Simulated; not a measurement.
# ThSb, a composed functional: a self-consistent calculation at fixed positions

Program: an electronic-structure code (development build), plane waves with its own PAW datasets. The cell is a known structure type with other elements put in, at an estimated volume. It was generated, and needn't be a real material.

## Input

Lengths are in Å, energies in eV and positions fractional. Keys for the starting density, mixing and convergence are left out.

```yaml
crystal:
  lattice:
    - [0.0, 3.223741, 3.223741]
    - [3.223741, 0.0, 3.223741]
    - [3.223741, 3.223741, 0.0]
  atoms:
    - { symbol: Th, position: [0.0, 0.0, 0.0] }
    - { symbol: Sb, position: [0.5, 0.5, 0.5] }
kpoints:
  mp_grid: { grid: [5, 5, 5], shift: [0.0, 0.0, 0.0] }
magnetization:
  spin_polarized: false
scf:
  occupations: { method: fermi_dirac, width: 0.0407 }
  lower_state_search: "off"
hamiltonian:
  pseudopotentials: { kind: paw }
  xc:
    exchange: { pbe: { weight: 1.0, kappa: 0.723, mu: 0.131 } }
    correlation: { pbe: { weight: 1.0, beta: 0.0687 } }
basis:
  ecutwfc: 420
```

## Result

- Free energy: -19456.6084 eV per cell, -9728.3042 eV per atom (its zero depends on the PAW datasets)
- Energy extrapolated to zero smearing: -19456.6029 eV per cell
- Valence electrons: 27
- k-points at the start of the run: 10
- Spin: not polarised

Electrons near each atom are the smooth valence density's integral over a sphere (radii in Å: Th 1.40, Sb 1.40). The spheres may overlap, only waves up to 11 Å⁻¹ are summed, and the values aren't ionic charges.

| Atom | Electrons |
|---|---|
| Th 1 | 8.45 |
| Sb 2 | 13.27 |

Long-wave Fourier components of the smooth valence density, as its integral over the cell times exp(-iG·r), in electrons:

| h k l | d, Å | Re | Im |
|---|---|---|---|
| 0 0 1 | 3.723 | -5.02 | 0.00 |
| 0 1 0 | 3.723 | -5.02 | 0.00 |
| 1 0 0 | 3.723 | -5.02 | 0.00 |
| 1 1 1 | 3.723 | -5.02 | 0.00 |
| 0 1 1 | 3.224 | 13.7 | 0.00 |
| 1 0 1 | 3.224 | 13.7 | 0.00 |
| 1 1 0 | 3.224 | 13.7 | 0.00 |
| 0 1 -1 | 2.280 | 8.63 | 0.00 |
| 1 0 -1 | 2.280 | 8.63 | 0.00 |
| 1 1 2 | 2.280 | 8.63 | 0.00 |
| 1 2 1 | 2.280 | 8.63 | 0.00 |
| 1 -1 0 | 2.280 | 8.63 | 0.00 |
| 2 1 1 | 2.280 | 8.63 | 0.00 |
| 0 1 2 | 1.944 | -4.65 | 0.00 |

This state isn't known to be the ground state.
